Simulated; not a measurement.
# Zn2F12Sn2, PBE: a self-consistent calculation at fixed positions

Program: an electronic-structure code (development build), plane waves with its own PAW datasets. The cell is strained, with displaced atoms. It was generated, and needn't be a real material.

## Input

Lengths are in Å, energies in eV and positions fractional. Keys for the starting density, mixing and convergence are left out.

```yaml
crystal:
  lattice:
    - [5.110545, 2.953435, -4.423694]
    - [-2.638552, 4.46354, -0.072568]
    - [2.647699, 1.419224, 4.490855]
  atoms:
    - { symbol: Zn, position: [0.028932, 0.48775, 0.536915] }
    - { symbol: Zn, position: [0.510454, 0.018561, 0.007286] }
    - { symbol: F, position: [0.088454, 0.895444, 0.284374] }
    - { symbol: F, position: [0.564865, 0.368168, 0.854106] }
    - { symbol: F, position: [0.380168, 0.777445, 0.66914] }
    - { symbol: F, position: [0.881645, 0.333493, 0.139079] }
    - { symbol: F, position: [0.273792, 0.328932, 0.566484] }
    - { symbol: F, position: [0.765746, 0.797998, 0.043643] }
    - { symbol: F, position: [0.400495, 0.644791, 0.193678] }
    - { symbol: F, position: [0.917121, 0.086172, 0.671818] }
    - { symbol: F, position: [0.092324, 0.700262, 0.891061] }
    - { symbol: F, position: [0.637283, 0.153969, 0.348417] }
    - { symbol: F, position: [0.211652, 0.18632, 0.980189] }
    - { symbol: F, position: [0.718102, 0.676563, 0.484406] }
    - { symbol: Sn, position: [0.010859, 0.976395, 0.987393] }
    - { symbol: Sn, position: [0.482042, 0.51622, 0.48847] }
kpoints:
  mp_grid: { grid: [3, 4, 4], shift: [0.0, 0.5, 0.0] }
magnetization:
  spin_polarized: false
scf:
  occupations: { method: fermi_dirac }
  lower_state_search: "off"
hamiltonian:
  pseudopotentials: { kind: paw }
  xc: pbe
basis:
  ecutwfc: 420
```

## Result

- Free energy: -28383.5333 eV per cell, -1773.9708 eV per atom (its zero depends on the PAW datasets)
- Energy extrapolated to zero smearing: -28383.5333 eV per cell
- Valence electrons: 136
- k-points at the start of the run: 24
- Spin: not polarised

Electrons near each atom are the smooth valence density's integral over a sphere (radii in Å: Zn 1.40, F 0.96, Sn 1.40). The spheres may overlap, only waves up to 11 Å⁻¹ are summed, and the values aren't ionic charges.

| Atom | Electrons |
|---|---|
| Zn 1 | 10.69 |
| Zn 2 | 10.82 |
| F 3 | 6.86 |
| F 4 | 6.67 |
| F 5 | 6.79 |
| F 6 | 6.63 |
| F 7 | 6.77 |
| F 8 | 6.69 |
| F 9 | 6.78 |
| F 10 | 6.73 |
| F 11 | 6.98 |
| F 12 | 6.62 |
| F 13 | 6.79 |
| F 14 | 6.71 |
| Sn 15 | 14.55 |
| Sn 16 | 13.28 |

Long-wave Fourier components of the smooth valence density, as the integral over the cell of the density times exp(-iG·r), in electrons:

| h k l | d, Å | Re | Im |
|---|---|---|---|
| 1 0 0 | 7.366 | 1.05 | -3.24 |
| 0 0 1 | 5.392 | 4.80 | 0.85 |
| 0 1 0 | 5.182 | 0.36 | 3.57 |
| 1 0 -1 | 4.467 | 0.61 | -1.54 |
| 1 0 1 | 4.243 | 15.7 | 3.81 |
| 1 -1 0 | 4.241 | 10.5 | 3.71 |
| 1 1 0 | 4.236 | 12.6 | 4.23 |
| 0 1 -1 | 3.803 | 30.3 | 3.05 |
| 2 0 0 | 3.683 | 27.1 | -4.17 |
| 0 1 1 | 3.673 | 34.6 | -2.63 |
| 1 1 -1 | 3.431 | 2.35 | 3.13 |
| 1 -1 -1 | 3.337 | -1.15 | -15.3 |
| 1 -1 1 | 3.330 | -2.53 | -8.73 |
| 1 1 1 | 3.239 | -3.14 | -0.98 |

This state isn't known to be the ground state.
